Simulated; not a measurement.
# Lu2Mg2Sr2Ga2H2Si2, PBE: a self-consistent calculation at fixed positions

Program: an electronic-structure code (development build), plane waves with its own PAW datasets. The cell is a stack of two films. It was generated, and needn't be a real material.

## Input

Lengths are in Å, energies in eV and positions fractional. Keys for the starting density, mixing and convergence are left out.

```yaml
crystal:
  lattice:
    - [5.008718, -0.076608, 0.020871]
    - [0.059023, -4.047332, -0.038572]
    - [0.053177, 0.127556, 12.513958]
  atoms:
    - { symbol: Lu, position: [0.88182, 0.650633, 0.103918] }
    - { symbol: Lu, position: [0.392629, 0.686229, 0.276775] }
    - { symbol: Mg, position: [0.420102, 0.154599, 0.097587] }
    - { symbol: Mg, position: [0.866988, 0.150825, 0.299488] }
    - { symbol: Sr, position: [0.040223, 0.642972, 0.44885] }
    - { symbol: Sr, position: [0.022534, 0.137952, 0.741491] }
    - { symbol: Ga, position: [0.590666, 0.637569, 0.641529] }
    - { symbol: Ga, position: [0.536401, 0.07542, 0.904212] }
    - { symbol: H, position: [0.917197, 0.592512, 0.627959] }
    - { symbol: H, position: [0.918601, 0.135861, 0.930628] }
    - { symbol: Si, position: [0.466273, 0.190898, 0.521095] }
    - { symbol: Si, position: [0.463475, 0.642013, 0.829033] }
kpoints:
  mp_grid: { grid: [4, 5, 2], shift: [0.5, 0.0, 0.5] }
magnetization:
  spin_polarized: false
scf:
  occupations: { method: fermi_dirac }
hamiltonian:
  pseudopotentials: { kind: paw }
  xc: pbe
basis:
  ecutwfc: 420
```

## Result

- Free energy: -49268.0531 eV per cell, -4105.6711 eV per atom (its zero depends on the PAW datasets)
- Energy extrapolated to zero smearing: -49267.9850 eV per cell
- Valence electrons: 126
- k-points at the start of the run: 20
- Spin: not polarised

Electrons near each atom are the smooth valence density's integral over a sphere (radii in Å: Lu 1.40, Mg 1.40, Sr 1.40, Ga 1.40, H 0.66, Si 1.40). The spheres may overlap, only waves up to 11 Å⁻¹ are summed, and the values aren't ionic charges.

| Atom | Electrons |
|---|---|
| Lu 1 | 22.76 |
| Lu 2 | 22.93 |
| Mg 3 | 9.12 |
| Mg 4 | 9.08 |
| Sr 5 | 8.25 |
| Sr 6 | 8.10 |
| Ga 7 | 12.26 |
| Ga 8 | 12.44 |
| H 9 | 0.70 |
| H 10 | 0.60 |
| Si 11 | 3.14 |
| Si 12 | 3.67 |

Long-wave Fourier components of the smooth valence density, as its integral over the cell times exp(-iG·r), in electrons:

| h k l | d, Å | Re | Im |
|---|---|---|---|
| 0 0 1 | 12.512 | 11.5 | -25.2 |
| 0 0 2 | 6.256 | -17.6 | -12.5 |
| 1 0 0 | 5.007 | -12.6 | 8.74 |
| 1 0 1 | 4.663 | -7.36 | 4.02 |
| 1 0 -1 | 4.634 | 4.91 | 12.9 |
| 0 0 3 | 4.171 | 7.25 | 1.88 |
| 0 1 0 | 4.045 | -8.08 | 24.0 |
| 1 0 2 | 3.926 | 22.2 | -0.17 |
| 1 0 -2 | 3.892 | -6.22 | 16.6 |
| 0 1 -1 | 3.872 | -9.58 | -16.4 |
| 0 1 1 | 3.827 | 28.0 | 5.98 |
| 0 1 -2 | 3.428 | -12.8 | -26.1 |
| 0 1 2 | 3.367 | 16.0 | 11.0 |
| 1 0 3 | 3.219 | -2.27 | -34.8 |

This state isn't known to be the ground state.
